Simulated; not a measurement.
# Ba4S20As4Hg2In4, RPBE: a self-consistent calculation at fixed positions

Program: an electronic-structure code (development build), plane waves with its own PAW datasets. The cell is a stack of two films. It was generated, and needn't be a real material.

## Input

Lengths are in Å, energies in eV and positions fractional. Keys for the starting density, mixing and convergence are left out.

```yaml
crystal:
  lattice:
    - [7.34917, -0.065236, -0.008559]
    - [-3.618089, -6.499388, 0.05306]
    - [-0.021075, -0.138699, 18.12165]
  atoms:
    - { symbol: Ba, position: [0.984083, 0.396225, 0.03358] }
    - { symbol: Ba, position: [0.964852, 0.447427, 0.324216] }
    - { symbol: Ba, position: [0.636746, 0.753395, 0.19225] }
    - { symbol: Ba, position: [0.612445, 0.74163, 0.463534] }
    - { symbol: S, position: [0.627372, 0.264554, 0.170772] }
    - { symbol: S, position: [0.640717, 0.246674, 0.467746] }
    - { symbol: S, position: [0.524726, 0.940809, 0.043641] }
    - { symbol: S, position: [0.483506, 0.88575, 0.333142] }
    - { symbol: S, position: [0.129021, 0.730076, 0.180511] }
    - { symbol: S, position: [0.18375, 0.759342, 0.476734] }
    - { symbol: S, position: [0.979553, 0.910113, 0.033404] }
    - { symbol: S, position: [0.98029, 0.909883, 0.329248] }
    - { symbol: S, position: [0.177243, 0.255768, 0.182] }
    - { symbol: S, position: [0.15695, 0.252751, 0.476954] }
    - { symbol: S, position: [0.495261, 0.384037, 0.037063] }
    - { symbol: S, position: [0.500057, 0.431894, 0.330776] }
    - { symbol: As, position: [0.313314, 0.064817, 0.105332] }
    - { symbol: As, position: [0.350715, 0.082412, 0.398854] }
    - { symbol: As, position: [0.301271, 0.069356, 0.255229] }
    - { symbol: As, position: [0.27031, 0.063373, 0.552261] }
    - { symbol: Hg, position: [0.963442, 0.480551, 0.870113] }
    - { symbol: Hg, position: [0.290838, 0.141171, 0.981627] }
    - { symbol: In, position: [0.489756, 0.480577, 0.712801] }
    - { symbol: In, position: [0.614995, 0.837995, 0.916594] }
    - { symbol: In, position: [0.965178, 0.964787, 0.719741] }
    - { symbol: In, position: [0.469135, 0.007357, 0.728834] }
    - { symbol: S, position: [0.168617, 0.849926, 0.630447] }
    - { symbol: S, position: [0.636195, 0.843335, 0.629739] }
    - { symbol: S, position: [0.62736, 0.313045, 0.637682] }
    - { symbol: S, position: [0.763706, 0.63999, 0.828298] }
    - { symbol: S, position: [0.307421, 0.174741, 0.808407] }
    - { symbol: S, position: [0.75248, 0.109204, 0.81932] }
    - { symbol: S, position: [0.149927, 0.28542, 0.629456] }
    - { symbol: S, position: [0.35854, 0.657951, 0.812741] }
kpoints:
  mp_grid: { grid: [3, 3, 1], shift: [0.0, 0.5, 0.0] }
magnetization:
  spin_polarized: false
scf:
  occupations: { method: fermi_dirac }
  lower_state_search: "off"
hamiltonian:
  pseudopotentials: { kind: paw }
  xc: rpbe
basis:
  ecutwfc: 420
```

## Result

- Free energy: -111484.9177 eV per cell, -3278.9682 eV per atom (its zero depends on the PAW datasets)
- Energy extrapolated to zero smearing: -111484.6669 eV per cell
- Valence electrons: 312
- k-points at the start of the run: 5
- Spin: not polarised

Electrons near each atom are the smooth valence density's integral over a sphere (radii in Å: Ba 1.40, S 1.32, As 1.40, Hg 1.40, In 1.40). The spheres may overlap, only waves up to 11 Å⁻¹ are summed, and the values aren't ionic charges.

| Atom | Electrons |
|---|---|
| Ba 1 | 7.31 |
| Ba 2 | 7.30 |
| Ba 3 | 7.31 |
| Ba 4 | 7.35 |
| S 5 | 5.29 |
| S 6 | 5.27 |
| S 7 | 5.29 |
| S 8 | 5.31 |
| S 9 | 5.25 |
| S 10 | 5.25 |
| S 11 | 5.38 |
| S 12 | 5.25 |
| S 13 | 5.30 |
| S 14 | 5.15 |
| S 15 | 5.90 |
| S 16 | 5.22 |
| As 17 | 14.36 |
| As 18 | 14.09 |
| As 19 | 13.94 |
| As 20 | 14.36 |
| Hg 21 | 18.62 |
| Hg 22 | 19.26 |
| In 23 | 11.43 |
| In 24 | 11.35 |
| In 25 | 11.28 |
| In 26 | 11.45 |
| S 27 | 5.66 |
| S 28 | 5.23 |
| S 29 | 5.29 |
| S 30 | 5.29 |
| S 31 | 5.26 |
| S 32 | 5.37 |
| S 33 | 5.19 |
| S 34 | 5.27 |

Long-wave Fourier components of the smooth valence density, as its integral over the cell times exp(-iG·r), in electrons:

| h k l | d, Å | Re | Im |
|---|---|---|---|
| 0 0 1 | 18.120 | 14.0 | 11.3 |
| 0 0 2 | 9.060 | -6.74 | 7.22 |
| 0 1 0 | 6.531 | 56.5 | -26.6 |
| 1 0 0 | 6.453 | -34.1 | -50.1 |
| 1 -1 0 | 6.357 | 11.6 | -56.7 |
| 0 1 1 | 6.174 | -18.6 | -19.4 |
| 0 1 -1 | 6.114 | -1.62 | 8.31 |
| 1 0 1 | 6.089 | -13.3 | 12.4 |
| 1 0 -1 | 6.069 | 32.9 | 2.99 |
| 0 0 3 | 6.040 | 9.72 | -11.1 |
| 1 -1 -1 | 6.016 | 17.7 | 2.96 |
| 1 -1 1 | 5.981 | -29.8 | 8.89 |
| 0 1 2 | 5.336 | 0.18 | -36.4 |
| 1 0 2 | 5.269 | -16.0 | -7.08 |

This state isn't known to be the ground state.
